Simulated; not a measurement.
# RuHf, r2SCAN: a self-consistent calculation at fixed positions

Program: an electronic-structure code (development build), plane waves with its own PAW datasets. The cell is a known structure type with other elements put in, at an estimated volume. It was generated, and needn't be a real material.

## Input

Lengths are in Å, energies in eV and positions fractional. Keys for the starting density, mixing and convergence are left out.

```yaml
crystal:
  lattice:
    - [3.221539, 0.0, 0.0]
    - [0.0, 3.221539, 0.0]
    - [0.0, 0.0, 3.221539]
  atoms:
    - { symbol: Ru, position: [0.5, 0.5, 0.5] }
    - { symbol: Hf, position: [0.0, 0.0, 0.0] }
kpoints:
  mp_grid: { grid: [6, 6, 6], shift: [0.5, 0.5, 0.5] }
magnetization:
  spin_polarized: false
scf:
  occupations: { method: fermi_dirac }
  lower_state_search: "off"
hamiltonian:
  pseudopotentials: { kind: paw }
  xc: r2scan
basis:
  ecutwfc: 500
```

## Result

- Free energy: -21625.5105 eV per cell, -10812.7552 eV per atom (its zero depends on the PAW datasets)
- Energy extrapolated to zero smearing: -21625.5009 eV per cell
- Valence electrons: 42
- k-points at the start of the run: 10
- Spin: not polarised

Electrons near each atom are the smooth valence density's integral over a sphere (radii in Å: Ru 1.40, Hf 1.40). The spheres may overlap, only waves up to 11 Å⁻¹ are summed, and the values aren't ionic charges.

| Atom | Electrons |
|---|---|
| Ru 1 | 15.34 |
| Hf 2 | 24.14 |

Long-wave Fourier components of the smooth valence density, as its integral over the cell times exp(-iG·r), in electrons:

| h k l | d, Å | Re | Im |
|---|---|---|---|
| 0 0 1 | 3.221 | 7.87 | 0.00 |
| 0 1 0 | 3.221 | 7.87 | 0.00 |
| 1 0 0 | 3.221 | 7.87 | 0.00 |
| 0 1 1 | 2.278 | 20.9 | 0.00 |
| 0 1 -1 | 2.278 | 20.9 | 0.00 |
| 1 0 1 | 2.278 | 20.9 | 0.00 |
| 1 0 -1 | 2.278 | 20.9 | 0.00 |
| 1 1 0 | 2.278 | 20.9 | 0.00 |
| 1 -1 0 | 2.278 | 20.9 | 0.00 |
| 1 1 1 | 1.860 | 6.13 | 0.00 |
| 1 1 -1 | 1.860 | 6.13 | 0.00 |
| 1 -1 1 | 1.860 | 6.13 | 0.00 |
| 1 -1 -1 | 1.860 | 6.13 | 0.00 |
| 0 0 2 | 1.611 | 12.6 | 0.00 |

This state isn't known to be the ground state.
